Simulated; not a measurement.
# HoN2Rb, a composed functional: a self-consistent calculation at fixed positions

Program: an electronic-structure code (development build), plane waves with its own PAW datasets. The cell is a known structure type with other elements put in, at an estimated volume. It was generated, and needn't be a real material.

## Input

Lengths are in Å, energies in eV and positions fractional. Keys for the starting density, mixing and convergence are left out.

```yaml
crystal:
  lattice:
    - [3.464614, 0.0, 0.0]
    - [-1.732307, 3.000446, 0.0]
    - [0.0, -2.000294, 6.475293]
  atoms:
    - { symbol: Ho, position: [0.5, 0.0, 0.5] }
    - { symbol: "N", position: [0.223, 0.446, 0.669] }
    - { symbol: "N", position: [0.777, 0.554, 0.331] }
    - { symbol: Rb, position: [0.0, 0.0, 0.0] }
kpoints:
  mp_grid: { grid: [6, 6, 3], shift: [0.0, 0.0, 0.0] }
magnetization:
  spin_polarized: false
scf:
  occupations: { method: gaussian, width: 0.021 }
  lower_state_search: "off"
hamiltonian:
  pseudopotentials: { kind: paw }
  xc: { exchange: b88, correlation: pbe }
basis:
  ecutwfc: 420
```

## Result

- Free energy: -15399.2009 eV per cell, -3849.8002 eV per atom (its zero depends on the PAW datasets)
- Energy extrapolated to zero smearing: -15399.1964 eV per cell
- Valence electrons: 40
- k-points at the start of the run: 34
- Spin: not polarised

Electrons near each atom are the smooth valence density's integral over a sphere (radii in Å: Ho 1.40, N 1.02, Rb 1.40). The spheres may overlap, only waves up to 11 Å⁻¹ are summed, and the values aren't ionic charges.

| Atom | Electrons |
|---|---|
| Ho 1 | 19.31 |
| N 2 | 4.68 |
| N 3 | 4.68 |
| Rb 4 | 7.55 |

Long-wave Fourier components of the smooth valence density, as its integral over the cell times exp(-iG·r), in electrons:

| h k l | d, Å | Re | Im |
|---|---|---|---|
| 0 0 1 | 6.475 | -16.0 | 0.00 |
| 0 0 2 | 3.238 | 14.9 | 0.00 |
| 0 1 -1 | 2.965 | -8.10 | 0.00 |
| 1 0 0 | 2.965 | -8.10 | 0.00 |
| 1 -1 0 | 2.965 | -8.10 | 0.00 |
| 0 1 0 | 2.867 | 10.8 | 0.00 |
| 1 0 -1 | 2.867 | 10.8 | 0.00 |
| 1 -1 1 | 2.867 | 10.8 | 0.00 |
| 0 1 -2 | 2.553 | 19.8 | 0.00 |
| 1 0 1 | 2.553 | 19.8 | 0.00 |
| 1 -1 -1 | 2.553 | 19.8 | 0.00 |
| 0 1 1 | 2.375 | -4.40 | 0.00 |
| 1 0 -2 | 2.375 | -4.40 | 0.00 |
| 1 -1 2 | 2.375 | -4.40 | 0.00 |

This state isn't known to be the ground state.
